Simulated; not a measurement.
# AgNLi, r2SCANh: a self-consistent calculation at fixed positions

Program: an electronic-structure code (development build), plane waves with its own PAW datasets. The cell is a known structure type with other elements put in, at an estimated volume. It was generated, and needn't be a real material.

## Input

Lengths are in Å, energies in eV and positions fractional. Keys for the starting density, mixing and convergence are left out.

```yaml
crystal:
  lattice:
    - [2.06687, 3.57992, 0.0]
    - [-2.06687, 3.57992, 0.0]
    - [0.0, 0.0, 3.893944]
  atoms:
    - { symbol: Ag, position: [0.6667, 0.6666, 0.0] }
    - { symbol: "N", position: [0.6667, 0.6666, 0.5] }
    - { symbol: Li, position: [0.0, 0.0, 0.5] }
kpoints:
  mp_grid: { grid: [3, 3, 3], shift: [0, 0, 0] }
magnetization:
  spin_polarized: false
scf:
  occupations: { method: fermi_dirac }
hamiltonian:
  pseudopotentials: { kind: paw }
  xc: r2scanh
basis:
  ecutwfc: 500
```

## Result

The hybrid ran on the mesh above. Its free energy and density were then corrected to a 5×5×5 mesh, by adding the change that an r2SCAN run showed between the two meshes.

- Free energy: -8191.5203 eV per cell, -2730.5068 eV per atom (its zero depends on the PAW datasets)
- Valence electrons: 27
- k-points at the start of the run: 8
- Spin: not polarised

Electrons near each atom are the smooth valence density's integral over a sphere (radii in Å: Ag 1.40, N 1.02, Li 1.40). The spheres may overlap, only waves up to 11 Å⁻¹ are summed, and the values aren't ionic charges.

| Atom | Electrons |
|---|---|
| Ag 1 | 18.42 |
| N 2 | 4.74 |
| Li 3 | 2.50 |

Long-wave Fourier components of the smooth valence density, as its integral over the cell times exp(-iG·r), in electrons:

| h k l | d, Å | Re | Im |
|---|---|---|---|
| 0 0 1 | 3.894 | 8.50 | 0.00 |
| 0 1 0 | 3.580 | -7.02 | 15.5 |
| 1 1 0 | 3.580 | -7.01 | -15.5 |
| 1 0 0 | 3.580 | -7.01 | 15.5 |
| 0 1 1 | 2.635 | -5.90 | 7.25 |
| 0 1 -1 | 2.635 | -5.90 | 7.25 |
| 1 0 1 | 2.635 | -5.90 | 7.26 |
| 1 0 -1 | 2.635 | -5.90 | 7.26 |
| 1 1 1 | 2.635 | -5.90 | -7.26 |
| 1 1 -1 | 2.635 | -5.90 | -7.26 |
| 1 2 0 | 2.067 | 12.3 | 0.01 |
| 1 -1 0 | 2.067 | 12.3 | -0.01 |
| 2 1 0 | 2.067 | 12.3 | 0.00 |
| 0 0 2 | 1.947 | 11.5 | 0.00 |

This state isn't known to be the ground state.
